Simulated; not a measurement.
# SrO6GeTe, PBE: a self-consistent calculation at fixed positions

Program: an electronic-structure code (development build), plane waves with its own PAW datasets. The cell is strained, with displaced atoms. It was generated, and needn't be a real material.

## Input

Lengths are in Å, energies in eV and positions fractional. Keys for the starting density, mixing and convergence are left out.

```yaml
crystal:
  lattice:
    - [2.595817, 4.394765, -0.105973]
    - [-2.627068, 4.412808, -0.05902]
    - [-0.050089, -0.10162, 5.407897]
  atoms:
    - { symbol: Sr, position: [0.013567, 0.028588, 0.030799] }
    - { symbol: O, position: [0.403932, 0.587551, 0.354463] }
    - { symbol: O, position: [0.991765, 0.410746, 0.303678] }
    - { symbol: O, position: [0.60837, 0.010165, 0.332159] }
    - { symbol: O, position: [0.995066, 0.64732, 0.689798] }
    - { symbol: O, position: [0.635708, 0.374922, 0.718701] }
    - { symbol: O, position: [0.411426, 0.945306, 0.689839] }
    - { symbol: Ge, position: [0.656204, 0.666332, 0.46862] }
    - { symbol: Te, position: [0.344923, 0.292537, 0.507758] }
kpoints:
  mp_grid: { grid: [4, 4, 4], shift: [0.5, 0.5, 0.5] }
magnetization:
  spin_polarized: false
scf:
  occupations: { method: fermi_dirac }
  lower_state_search: "off"
hamiltonian:
  pseudopotentials: { kind: paw }
  xc: pbe
basis:
  ecutwfc: 420
```

## Result

- Free energy: -18221.3397 eV per cell, -2024.5933 eV per atom (its zero depends on the PAW datasets)
- Energy extrapolated to zero smearing: -18221.3397 eV per cell
- Valence electrons: 76
- k-points at the start of the run: 32
- Spin: not polarised

Electrons near each atom are the smooth valence density's integral over a sphere (radii in Å: Sr 1.40, O 0.95, Ge 1.40, Te 1.40). The spheres may overlap, only waves up to 11 Å⁻¹ are summed, and the values aren't ionic charges.

| Atom | Electrons |
|---|---|
| Sr 1 | 8.02 |
| O 2 | 6.02 |
| O 3 | 5.84 |
| O 4 | 5.97 |
| O 5 | 5.63 |
| O 6 | 5.69 |
| O 7 | 5.79 |
| Ge 8 | 15.27 |
| Te 9 | 15.59 |

Long-wave Fourier components of the smooth valence density, as the integral over the cell of the density times exp(-iG·r), in electrons:

| h k l | d, Å | Re | Im |
|---|---|---|---|
| 0 0 1 | 5.404 | -30.5 | -1.59 |
| 0 1 0 | 4.506 | -8.06 | -0.93 |
| 1 0 0 | 4.476 | -12.2 | 1.03 |
| 1 1 0 | 4.401 | -10.3 | -2.35 |
| 1 0 -1 | 3.508 | 18.4 | 0.77 |
| 1 1 -1 | 3.477 | 19.2 | -2.65 |
| 0 1 -1 | 3.467 | 14.9 | -2.68 |
| 0 1 1 | 3.455 | 13.9 | -0.76 |
| 1 0 1 | 3.390 | 20.6 | -0.87 |
| 1 1 1 | 3.352 | 15.4 | 0.83 |
| 0 0 2 | 2.702 | 3.96 | 4.01 |
| 1 -1 0 | 2.611 | 8.29 | -1.82 |
| 1 2 0 | 2.566 | 9.15 | 0.62 |
| 2 1 0 | 2.550 | 9.65 | 1.95 |

This state isn't known to be the ground state.
